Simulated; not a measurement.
# Cd2Cl4, r2SCAN: a self-consistent calculation at fixed positions

Program: an electronic-structure code (development build), plane waves with its own PAW datasets. The cell is a known structure type with other elements put in, at an estimated volume, with no exact symmetry. It was generated, and needn't be a real material.

## Input

Lengths are in Å, energies in eV and positions fractional. Keys for the starting density, mixing and convergence are left out.

```yaml
crystal:
  lattice:
    - [5.95683398, 3.41569675, -0.01690468]
    - [-1.96215278, 3.37506488, -0.00329784]
    - [1.97532607, 1.12687127, 6.0038889]
  atoms:
    - { symbol: Cd, position: [0.980397, 0.963201, 0.016664] }
    - { symbol: Cd, position: [0.509285, 0.531311, 0.995701] }
    - { symbol: Cl, position: [0.243566, 0.511249, 0.739943] }
    - { symbol: Cl, position: [0.731873, 0.021929, 0.815588] }
    - { symbol: Cl, position: [0.230356, 0.939969, 0.255317] }
    - { symbol: Cl, position: [0.700422, 0.500821, 0.279415] }
kpoints:
  mp_grid: { grid: [3, 5, 3], shift: [0.5, 0.0, 0.5] }
magnetization:
  spin_polarized: false
scf:
  occupations: { method: gaussian, width: 0.1342 }
  lower_state_search: "off"
hamiltonian:
  pseudopotentials: { kind: paw }
  xc: r2scan
basis:
  ecutwfc: 500
```

## Result

- Free energy: -20878.0569 eV per cell, -3479.6761 eV per atom (its zero depends on the PAW datasets)
- Energy extrapolated to zero smearing: -20878.0569 eV per cell
- Valence electrons: 68
- k-points at the start of the run: 23
- Spin: not polarised

Electrons near each atom are the smooth valence density's integral over a sphere (radii in Å: Cd 1.40, Cl 1.28). The spheres may overlap, only waves up to 11 Å⁻¹ are summed, and the values aren't ionic charges.

| Atom | Electrons |
|---|---|
| Cd 1 | 18.49 |
| Cd 2 | 18.59 |
| Cl 3 | 6.16 |
| Cl 4 | 6.30 |
| Cl 5 | 6.19 |
| Cl 6 | 6.20 |

Long-wave Fourier components of the smooth valence density, as the integral over the cell of the density times exp(-iG·r), in electrons:

| h k l | d, Å | Re | Im |
|---|---|---|---|
| 1 0 0 | 6.427 | -1.66 | 2.88 |
| 0 0 1 | 6.010 | 35.9 | -1.85 |
| 1 0 1 | 5.449 | 0.28 | 3.35 |
| 0 1 0 | 3.904 | -0.50 | 8.04 |
| 1 0 -1 | 3.776 | -0.58 | 5.64 |
| 2 0 1 | 3.370 | 25.7 | 0.38 |
| 1 -1 0 | 3.344 | 27.1 | 0.60 |
| 1 1 0 | 3.329 | 30.5 | 2.02 |
| 0 1 -1 | 3.276 | 0.26 | 7.67 |
| 0 1 1 | 3.271 | 4.17 | 3.79 |
| 2 0 0 | 3.214 | 13.0 | -2.63 |
| 1 0 2 | 3.186 | -3.57 | -0.20 |
| 1 -1 1 | 3.182 | 12.4 | -0.12 |
| 1 1 1 | 3.165 | 12.7 | -0.40 |

This state isn't known to be the ground state.
